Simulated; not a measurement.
# F6Bi2RbCr, r2SCAN: a self-consistent calculation at fixed positions

Program: an electronic-structure code (development build), plane waves with its own PAW datasets. The cell is a known structure type with other elements put in, at an estimated volume. It was generated, and needn't be a real material.

## Input

Lengths are in Å, energies in eV and positions fractional. Keys for the starting density, mixing and convergence are left out.

```yaml
crystal:
  lattice:
    - [0.0, 4.319138, 4.319138]
    - [4.319138, 0.0, 4.319138]
    - [4.319138, 4.319138, 0.0]
  atoms:
    - { symbol: F, position: [0.78, 0.22, 0.22] }
    - { symbol: F, position: [0.22, 0.78, 0.22] }
    - { symbol: F, position: [0.22, 0.78, 0.78] }
    - { symbol: F, position: [0.78, 0.22, 0.78] }
    - { symbol: F, position: [0.22, 0.22, 0.78] }
    - { symbol: F, position: [0.78, 0.78, 0.22] }
    - { symbol: Bi, position: [0.25, 0.25, 0.25] }
    - { symbol: Bi, position: [0.75, 0.75, 0.75] }
    - { symbol: Rb, position: [0.5, 0.5, 0.5] }
    - { symbol: Cr, position: [0.0, 0.0, 0.0] }
kpoints:
  mp_grid: { grid: [4, 4, 4], shift: [0.0, 0.0, 0.0] }
magnetization:
  spin_polarized: false
scf:
  occupations: { method: gaussian, width: 0.0698 }
  lower_state_search: "off"
hamiltonian:
  pseudopotentials: { kind: paw }
  xc: r2scan
basis:
  ecutwfc: 500
```

## Result

- Free energy: -36340.2603 eV per cell, -3634.0260 eV per atom (its zero depends on the PAW datasets)
- Energy extrapolated to zero smearing: -36340.2452 eV per cell
- Valence electrons: 95
- k-points at the start of the run: 8
- Spin: not polarised

Electrons near each atom are the smooth valence density's integral over a sphere (radii in Å: F 0.96, Bi 1.40, Rb 1.40, Cr 1.40). The spheres may overlap, only waves up to 11 Å⁻¹ are summed, and the values aren't ionic charges.

| Atom | Electrons |
|---|---|
| F 1 | 6.72 |
| F 2 | 6.72 |
| F 3 | 6.72 |
| F 4 | 6.72 |
| F 5 | 6.72 |
| F 6 | 6.72 |
| Bi 7 | 12.52 |
| Bi 8 | 12.52 |
| Rb 9 | 7.68 |
| Cr 10 | 14.49 |

Long-wave Fourier components of the smooth valence density, as its integral over the cell times exp(-iG·r), in electrons:

| h k l | d, Å | Re | Im |
|---|---|---|---|
| 0 0 1 | 4.987 | 12.3 | 0.00 |
| 0 1 0 | 4.987 | 12.3 | 0.00 |
| 1 0 0 | 4.987 | 12.3 | 0.00 |
| 1 1 1 | 4.987 | 12.3 | 0.00 |
| 0 1 1 | 4.319 | 9.46 | 0.00 |
| 1 0 1 | 4.319 | 9.46 | 0.00 |
| 1 1 0 | 4.319 | 9.46 | 0.00 |
| 0 1 -1 | 3.054 | 20.0 | 0.00 |
| 1 0 -1 | 3.054 | 20.0 | 0.00 |
| 1 1 2 | 3.054 | 20.0 | 0.00 |
| 1 2 1 | 3.054 | 20.0 | 0.00 |
| 1 -1 0 | 3.054 | 20.0 | 0.00 |
| 2 1 1 | 3.054 | 20.0 | 0.00 |
| 0 1 2 | 2.604 | 3.35 | 0.00 |

This state isn't known to be the ground state.
